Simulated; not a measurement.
# I6Tl2Pb2, r2SCAN: a self-consistent calculation at fixed positions

Program: an electronic-structure code (development build), plane waves with its own PAW datasets. The cell is a crystal's, with a point defect. It was generated, and needn't be a real material. It carries a charge of +1 e.

## Input

Lengths are in Å, energies in eV and positions fractional. Keys for the starting density, mixing and convergence are left out.

```yaml
crystal:
  lattice:
    - [4.697277, -0.0747, -0.0151]
    - [2.468845, -7.403506, 0.009245]
    - [0.038712, 0.026757, -12.099337]
  atoms:
    - { symbol: I, position: [0.917436, 0.159715, 0.756587] }
    - { symbol: I, position: [0.038496, 0.850828, 0.251683] }
    - { symbol: Tl, position: [0.23332, 0.501186, 0.753819] }
    - { symbol: I, position: [0.711127, 0.520239, 0.247473] }
    - { symbol: I, position: [0.63937, 0.69843, 0.934682] }
    - { symbol: Tl, position: [0.31979, 0.286512, 0.451631] }
    - { symbol: I, position: [0.370557, 0.300794, 0.053531] }
    - { symbol: I, position: [0.617507, 0.717809, 0.561396] }
    - { symbol: Pb, position: [0.035498, 0.981561, 0.003729] }
    - { symbol: Pb, position: [0.944312, 0.02686, 0.501092] }
kpoints:
  mp_grid: { grid: [4, 3, 2], shift: [0.5, 0.0, 0.0] }
magnetization:
  spin_polarized: false
scf:
  occupations: { method: fermi_dirac }
  lower_state_search: "off"
hamiltonian:
  pseudopotentials: { kind: paw }
  xc: r2scan
total_charge: 1
basis:
  ecutwfc: 500
```

## Result

- Free energy: -91936.2742 eV per cell, -9193.6274 eV per atom (its zero depends on the PAW datasets)
- Energy extrapolated to zero smearing: -91936.1740 eV per cell
- Valence electrons: 155
- k-points at the start of the run: 12
- Spin: not polarised

Electrons near each atom are the smooth valence density's integral over a sphere (radii in Å: I 1.40, Tl 1.40, Pb 1.40). The spheres may overlap, only waves up to 11 Å⁻¹ are summed, and the values aren't ionic charges.

| Atom | Electrons |
|---|---|
| I 1 | 15.04 |
| I 2 | 15.00 |
| Tl 3 | 11.11 |
| I 4 | 14.91 |
| I 5 | 15.05 |
| Tl 6 | 11.10 |
| I 7 | 14.98 |
| I 8 | 15.00 |
| Pb 9 | 11.76 |
| Pb 10 | 11.80 |

Long-wave Fourier components of the smooth valence density, as the integral over the cell of the density times exp(-iG·r), in electrons:

| h k l | d, Å | Re | Im |
|---|---|---|---|
| 0 0 1 | 12.099 | 4.73 | -0.66 |
| 0 1 0 | 7.363 | -0.53 | 4.83 |
| 0 1 -1 | 6.303 | -11.2 | -3.33 |
| 0 1 1 | 6.277 | 3.57 | 0.95 |
| 0 0 2 | 6.050 | 8.93 | -1.63 |
| 0 1 -2 | 4.685 | 20.2 | -1.51 |
| 0 1 2 | 4.664 | 16.0 | -1.16 |
| 1 1 0 | 4.516 | 15.0 | -5.90 |
| 1 0 0 | 4.432 | 9.87 | 8.99 |
| 1 1 1 | 4.237 | 7.62 | 0.33 |
| 1 1 -1 | 4.224 | -4.89 | 4.48 |
| 1 0 1 | 4.172 | -3.47 | -5.37 |
| 1 0 -1 | 4.152 | -2.06 | -4.83 |
| 0 0 3 | 4.033 | -1.83 | 8.71 |

This state isn't known to be the ground state.
